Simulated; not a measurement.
# H2Th, PBE: a self-consistent calculation at fixed positions

Program: an electronic-structure code (development build), plane waves with its own PAW datasets. The cell is a known structure type with other elements put in, at an estimated volume. It was generated, and needn't be a real material.

## Input

Lengths are in Å, energies in eV and positions fractional. Keys for the starting density, mixing and convergence are left out.

```yaml
crystal:
  lattice:
    - [0.0, 2.750782, 2.750782]
    - [2.750782, 0.0, 2.750782]
    - [2.750782, 2.750782, 0.0]
  atoms:
    - { symbol: H, position: [0.25, 0.25, 0.25] }
    - { symbol: H, position: [0.75, 0.75, 0.75] }
    - { symbol: Th, position: [0.0, 0.0, 0.0] }
kpoints:
  mp_grid: { grid: [6, 6, 6], shift: [0.0, 0.0, 0.0] }
magnetization:
  spin_polarized: false
scf:
  occupations: { method: fermi_dirac }
  lower_state_search: "off"
hamiltonian:
  pseudopotentials: { kind: paw }
  xc: pbe
basis:
  ecutwfc: 420
```

## Result

- Free energy: -13266.8427 eV per cell, -4422.2809 eV per atom (its zero depends on the PAW datasets)
- Energy extrapolated to zero smearing: -13266.8139 eV per cell
- Valence electrons: 14
- k-points at the start of the run: 16
- Spin: not polarised

Electrons near each atom are the smooth valence density's integral over a sphere (radii in Å: H 0.66, Th 1.40). The spheres may overlap, only waves up to 11 Å⁻¹ are summed, and the values aren't ionic charges.

| Atom | Electrons |
|---|---|
| H 1 | 0.69 |
| H 2 | 0.69 |
| Th 3 | 8.52 |

Long-wave Fourier components of the smooth valence density, as its integral over the cell times exp(-iG·r), in electrons:

| h k l | d, Å | Re | Im |
|---|---|---|---|
| 0 0 1 | 3.176 | 4.15 | 0.00 |
| 0 1 0 | 3.176 | 4.15 | 0.00 |
| 1 0 0 | 3.176 | 4.15 | 0.00 |
| 1 1 1 | 3.176 | 4.15 | 0.00 |
| 0 1 1 | 2.751 | 1.85 | 0.00 |
| 1 0 1 | 2.751 | 1.85 | 0.00 |
| 1 1 0 | 2.751 | 1.85 | 0.00 |
| 0 1 -1 | 1.945 | 1.85 | 0.00 |
| 1 0 -1 | 1.945 | 1.85 | 0.00 |
| 1 1 2 | 1.945 | 1.85 | 0.00 |
| 1 2 1 | 1.945 | 1.85 | 0.00 |
| 1 -1 0 | 1.945 | 1.85 | 0.00 |
| 2 1 1 | 1.945 | 1.85 | 0.00 |
| 0 1 2 | 1.659 | 0.16 | 0.00 |

This state isn't known to be the ground state.
